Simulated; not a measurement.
# Li6Ag4Ge6, a composed functional: a self-consistent calculation at fixed positions

Program: an electronic-structure code (development build), plane waves with its own PAW datasets. The cell is a known structure type with other elements put in, at an estimated volume, with no exact symmetry. It was generated, and needn't be a real material.

## Input

Lengths are in Å, energies in eV and positions fractional. Keys for the starting density, mixing and convergence are left out.

```yaml
crystal:
  lattice:
    - [6.22244517, 0.17464158, 0.00444269]
    - [0.17464158, 6.25410909, 0.05328385]
    - [0.00447414, 0.05366431, 6.18381844]
  atoms:
    - { symbol: Li, position: [0.752024, 0.246156, 0.265916] }
    - { symbol: Li, position: [0.25368, 0.752073, 0.70714] }
    - { symbol: Ag, position: [0.016174, 0.998455, 0.012272] }
    - { symbol: Ag, position: [0.492239, 0.989183, 0.523605] }
    - { symbol: Ag, position: [0.481266, 0.507058, 0.00973] }
    - { symbol: Ag, position: [0.97004, 0.494592, 0.486574] }
    - { symbol: Ge, position: [0.248068, 0.248079, 0.26417] }
    - { symbol: Ge, position: [0.234723, 0.222252, 0.757194] }
    - { symbol: Ge, position: [0.748143, 0.764345, 0.753126] }
    - { symbol: Ge, position: [0.742856, 0.754358, 0.239539] }
    - { symbol: Li, position: [0.99414, 0.999752, 0.53119] }
    - { symbol: Li, position: [0.466478, 0.004426, 0.010308] }
    - { symbol: Li, position: [0.506709, 0.456538, 0.489967] }
    - { symbol: Li, position: [0.98561, 0.505196, 0.010554] }
    - { symbol: Ge, position: [0.260956, 0.749961, 0.295185] }
    - { symbol: Ge, position: [0.794898, 0.224802, 0.743956] }
kpoints:
  mp_grid: { grid: [3, 3, 3], shift: [0.5, 0.5, 0.0] }
magnetization:
  spin_polarized: false
scf:
  occupations: { method: fermi_dirac, width: 0.0143 }
  lower_state_search: "off"
hamiltonian:
  pseudopotentials: { kind: paw }
  xc: { exchange: slater, correlation: pbe }
basis:
  ecutwfc: 420
```

## Result

- Free energy: -55898.8039 eV per cell, -3493.6752 eV per atom (its zero depends on the PAW datasets)
- Energy extrapolated to zero smearing: -55898.8020 eV per cell
- Valence electrons: 178
- k-points at the start of the run: 14
- Spin: not polarised

Electrons near each atom are the smooth valence density's integral over a sphere (radii in Å: Li 1.40, Ag 1.40, Ge 1.40). The spheres may overlap, only waves up to 11 Å⁻¹ are summed, and the values aren't ionic charges.

| Atom | Electrons |
|---|---|
| Li 1 | 2.86 |
| Li 2 | 2.97 |
| Ag 3 | 18.27 |
| Ag 4 | 18.35 |
| Ag 5 | 18.08 |
| Ag 6 | 18.27 |
| Ge 7 | 12.94 |
| Ge 8 | 12.98 |
| Ge 9 | 12.90 |
| Ge 10 | 12.90 |
| Li 11 | 3.19 |
| Li 12 | 2.99 |
| Li 13 | 2.91 |
| Li 14 | 2.87 |
| Ge 15 | 12.96 |
| Ge 16 | 12.98 |

Long-wave Fourier components of the smooth valence density, as its integral over the cell times exp(-iG·r), in electrons:

| h k l | d, Å | Re | Im |
|---|---|---|---|
| 0 1 0 | 6.246 | 5.97 | 1.11 |
| 1 0 0 | 6.215 | 3.05 | -1.91 |
| 0 0 1 | 6.183 | -4.20 | -0.78 |
| 1 1 0 | 4.534 | -17.9 | -10.5 |
| 0 1 1 | 4.432 | 17.8 | 7.58 |
| 1 0 1 | 4.385 | -17.3 | 0.67 |
| 1 0 -1 | 4.382 | 17.8 | -3.29 |
| 0 1 -1 | 4.357 | -17.5 | -9.02 |
| 1 -1 0 | 4.287 | 19.1 | 4.10 |
| 1 1 1 | 3.679 | 45.7 | 1.98 |
| 1 1 -1 | 3.634 | 41.0 | 5.26 |
| 1 -1 -1 | 3.542 | 55.3 | 3.69 |
| 1 -1 1 | 3.505 | 48.0 | 0.36 |
| 0 2 0 | 3.123 | -2.88 | -1.91 |

This state isn't known to be the ground state.
